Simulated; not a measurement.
# In3Ni2, r2SCAN0: a self-consistent calculation at fixed positions

Program: an electronic-structure code (development build), plane waves with its own PAW datasets. The cell is strained, with displaced atoms. It was generated, and needn't be a real material.

## Input

Lengths are in Å, energies in eV and positions fractional. Keys for the starting density, mixing and convergence are left out.

```yaml
crystal:
  lattice:
    - [2.215976, 3.758661, 0.021794]
    - [-2.250477, 3.77858, -0.005054]
    - [0.032405, 0.011666, 5.106449]
  atoms:
    - { symbol: In, position: [0.011006, 0.005838, 0.996385] }
    - { symbol: In, position: [0.333936, 0.329062, 0.643605] }
    - { symbol: In, position: [0.657849, 0.661604, 0.346152] }
    - { symbol: Ni, position: [0.342945, 0.327922, 0.136212], spin: 2.0 }
    - { symbol: Ni, position: [0.657832, 0.679921, 0.849513], spin: 2.0 }
kpoints:
  mp_grid: { grid: [3, 3, 2], shift: [0, 0, 0] }
magnetization:
  spin_polarized: true
scf:
  occupations: { method: cold, width: 0.0106 }
hamiltonian:
  pseudopotentials: { kind: paw }
  xc: r2scan0
basis:
  ecutwfc: 500
```

## Result

The hybrid ran on the mesh above. Its free energy and density were then corrected to a 5×5×4 mesh, by adding the change that an r2SCAN run showed between the two meshes.

- Free energy: -28520.6311 eV per cell, -5704.1262 eV per atom (its zero depends on the PAW datasets)
- Valence electrons: 75
- k-points at the start of the run: 10
- Spin: collinear, with every site's spin moment under 0.01 μB

Electrons near each atom are the smooth valence density's integral over a sphere (radii in Å: In 1.40, Ni 1.38). The spheres may overlap, only waves up to 11 Å⁻¹ are summed, and the values aren't ionic charges.

| Atom | Electrons |
|---|---|
| In 1 | 11.61 |
| In 2 | 11.62 |
| In 3 | 11.62 |
| Ni 4 | 17.86 |
| Ni 5 | 17.85 |

Long-wave Fourier components of the smooth valence density, as the integral over the cell of the density times exp(-iG·r), in electrons:

| h k l | d, Å | Re | Im |
|---|---|---|---|
| 0 0 1 | 5.106 | 18.2 | 0.74 |
| 0 1 0 | 3.858 | -13.7 | -0.26 |
| 1 0 0 | 3.827 | -17.2 | -0.83 |
| 1 1 0 | 3.768 | -14.7 | -1.00 |
| 0 1 -1 | 3.090 | 13.4 | -1.27 |
| 1 0 1 | 3.082 | -4.58 | -0.65 |
| 0 1 1 | 3.066 | -4.20 | 0.29 |
| 1 0 -1 | 3.043 | 10.6 | -1.08 |
| 1 1 1 | 3.039 | 11.3 | -1.03 |
| 1 1 -1 | 3.026 | -4.62 | 1.33 |
| 0 0 2 | 2.553 | -3.00 | -0.47 |
| 1 -1 0 | 2.233 | 39.3 | 0.29 |
| 1 2 0 | 2.198 | 38.7 | -1.02 |
| 2 1 0 | 2.181 | 38.4 | -0.72 |

This state isn't known to be the ground state.
